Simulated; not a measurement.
# Yb2S6La2, r2SCAN +U: a self-consistent calculation at fixed positions

Program: an electronic-structure code (development build), plane waves with its own PAW datasets. The cell is strained, with displaced atoms. It was generated, and needn't be a real material.

## Input

Lengths are in Å, energies in eV and positions fractional. Keys for the starting density, mixing and convergence are left out.

```yaml
crystal:
  lattice:
    - [4.007544, 0.074425, -0.029722]
    - [1.883973, -6.27565, -0.09057]
    - [0.072066, -0.114043, -9.554842]
  atoms:
    - { symbol: Yb, position: [0.004383, 0.022356, 0.006469] }
    - { symbol: Yb, position: [0.000618, 0.983483, 0.487026] }
    - { symbol: S, position: [0.353753, 0.294909, 0.924311] }
    - { symbol: S, position: [0.564308, 0.711242, 0.41752] }
    - { symbol: S, position: [0.562643, 0.769824, 0.063272] }
    - { symbol: S, position: [0.35637, 0.315069, 0.576411] }
    - { symbol: S, position: [0.000871, 0.807307, 0.761935] }
    - { symbol: S, position: [0.883606, 0.172647, 0.255705] }
    - { symbol: La, position: [0.738533, 0.529826, 0.735939] }
    - { symbol: La, position: [0.272031, 0.534007, 0.25041] }
kpoints:
  mp_grid: { grid: [5, 3, 2], shift: [0.5, 0.5, 0.0] }
magnetization:
  spin_polarized: false
scf:
  occupations: { method: fermi_dirac, width: 0.0584 }
hamiltonian:
  pseudopotentials: { kind: paw }
  xc: r2scan
  hubbard:
    projectors: all-electron-ortho-atomic
    sites: [{ species: La, l: d, u_eff: 5.63 }]
basis:
  ecutwfc: 500
```

## Result

- Free energy: -45587.9613 eV per cell, -4558.7961 eV per atom (its zero depends on the PAW datasets)
- Energy extrapolated to zero smearing: -45587.8715 eV per cell
- Valence electrons: 106
- k-points at the start of the run: 16
- Spin: not polarised

Electrons near each atom are the smooth valence density's integral over a sphere (radii in Å: Yb 1.40, S 1.32, La 1.40). The spheres may overlap, only waves up to 11 Å⁻¹ are summed, and the values aren't ionic charges.

| Atom | Electrons |
|---|---|
| Yb 1 | 22.10 |
| Yb 2 | 22.02 |
| S 3 | 5.38 |
| S 4 | 5.60 |
| S 5 | 5.50 |
| S 6 | 5.37 |
| S 7 | 5.64 |
| S 8 | 5.51 |
| La 9 | 8.25 |
| La 10 | 8.13 |

Eigenvalues of the Hubbard occupation matrices (for one spin):

- La 9 5d: 0.09 0.12 0.12 0.16 0.26
- La 10 5d: 0.09 0.10 0.12 0.17 0.20

Long-wave Fourier components of the smooth valence density, as its integral over the cell times exp(-iG·r), in electrons:

| h k l | d, Å | Re | Im |
|---|---|---|---|
| 0 0 1 | 9.552 | -0.26 | -2.57 |
| 0 1 0 | 6.308 | 26.7 | 3.15 |
| 0 1 1 | 5.324 | 2.52 | -8.78 |
| 0 1 -1 | 5.206 | 2.96 | -0.17 |
| 0 0 2 | 4.776 | 27.7 | 2.08 |
| 1 0 0 | 3.860 | 30.8 | -1.12 |
| 0 1 2 | 3.853 | 41.6 | -0.69 |
| 1 1 0 | 3.776 | 36.1 | -0.05 |
| 0 1 -2 | 3.764 | 43.1 | -4.65 |
| 1 0 1 | 3.588 | -4.04 | -0.94 |
| 1 0 -1 | 3.569 | 4.16 | -0.97 |
| 1 1 1 | 3.539 | -1.97 | -11.4 |
| 1 1 -1 | 3.486 | -1.24 | 3.15 |
| 0 0 3 | 3.184 | 2.43 | -5.98 |

This state isn't known to be the ground state.
